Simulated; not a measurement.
# As2O8Sm4, a composed functional: a self-consistent calculation at fixed positions

Program: an electronic-structure code (development build), plane waves with its own PAW datasets. The cell is a slab in vacuum. It was generated, and needn't be a real material.

## Input

Lengths are in Å, energies in eV and positions fractional. Keys for the starting density, mixing and convergence are left out.

```yaml
crystal:
  lattice:
    - [6.170813, 0.0, 0.0]
    - [-1.706445, -7.064786, 0.0]
    - [0.0, 0.0, 21.33520872]
  atoms:
    - { symbol: As, position: [0.964991, 0.472163, 0.55419024] }
    - { symbol: As, position: [0.537372, 0.898801, 0.49691943] }
    - { symbol: O, position: [0.139174, 0.325631, 0.56303586] }
    - { symbol: O, position: [0.082575, 0.67803, 0.60159752] }
    - { symbol: O, position: [0.895363, 0.517048, 0.47472648] }
    - { symbol: O, position: [0.697585, 0.359338, 0.58627064] }
    - { symbol: O, position: [0.372308, 0.045739, 0.49679979] }
    - { symbol: O, position: [0.420457, 0.705673, 0.45896695] }
    - { symbol: O, position: [0.622255, 0.855663, 0.5748104] }
    - { symbol: O, position: [0.798302, 0.005327, 0.46397115] }
    - { symbol: Sm, position: [0.859168, 0.25633, 0.39840248] }
    - { symbol: Sm, position: [0.432158, 0.366356, 0.48069039] }
    - { symbol: Sm, position: [0.024147, 0.796123, 0.4265147] }
    - { symbol: Sm, position: [0.057697, 0.990178, 0.58048328] }
kpoints:
  mp_grid: { grid: [3, 3, 1], shift: [0.5, 0.0, 0.0] }
magnetization:
  spin_polarized: false
scf:
  occupations: { method: fermi_dirac }
  lower_state_search: "off"
hamiltonian:
  pseudopotentials: { kind: paw }
  xc:
    exchange: { pbe: { weight: 1.0, kappa: 0.838, mu: 0.1178 } }
    correlation: lyp
efield:
  axis: 3
  dipole_correction: true
  amplitude: 0.236
basis:
  ecutwfc: 420
```

## Result

- Free energy: -46546.9965 eV per cell, -3324.7855 eV per atom (its zero depends on the PAW datasets)
- Energy extrapolated to zero smearing: -46545.2825 eV per cell
- Valence electrons: 142
- k-points at the start of the run: 5
- Spin: not polarised

Electrons near each atom are the smooth valence density's integral over a sphere (radii in Å: As 1.40, O 0.95, Sm 1.40). The spheres may overlap, only waves up to 11 Å⁻¹ are summed, and the values aren't ionic charges.

| Atom | Electrons |
|---|---|
| As 1 | 15.82 |
| As 2 | 16.73 |
| O 3 | 5.76 |
| O 4 | 5.60 |
| O 5 | 5.72 |
| O 6 | 5.56 |
| O 7 | 5.85 |
| O 8 | 5.80 |
| O 9 | 5.58 |
| O 10 | 5.76 |
| Sm 11 | 13.76 |
| Sm 12 | 13.68 |
| Sm 13 | 13.74 |
| Sm 14 | 13.64 |

Long-wave Fourier components of the smooth valence density, as its integral over the cell times exp(-iG·r), in electrons:

| h k l | d, Å | Re | Im |
|---|---|---|---|
| 0 0 1 | 21.335 | -129 | 1.71 |
| 0 0 2 | 10.668 | 95.2 | -3.58 |
| 0 0 3 | 7.112 | -52.3 | 4.65 |
| 0 1 0 | 7.065 | 3.88 | 0.19 |
| 0 1 1 | 6.707 | -6.16 | -2.37 |
| 0 1 -1 | 6.707 | -1.03 | 0.47 |
| 1 0 0 | 5.998 | 21.3 | 8.30 |
| 0 1 2 | 5.890 | 5.19 | 5.38 |
| 0 1 -2 | 5.890 | 0.50 | -0.05 |
| 1 0 1 | 5.774 | -10.2 | -3.75 |
| 1 0 -1 | 5.774 | -21.0 | -9.29 |
| 0 0 4 | 5.334 | 13.5 | -3.41 |
| 1 0 2 | 5.228 | -7.59 | -3.94 |
| 1 0 -2 | 5.228 | 8.82 | 7.98 |

This state isn't known to be the ground state.
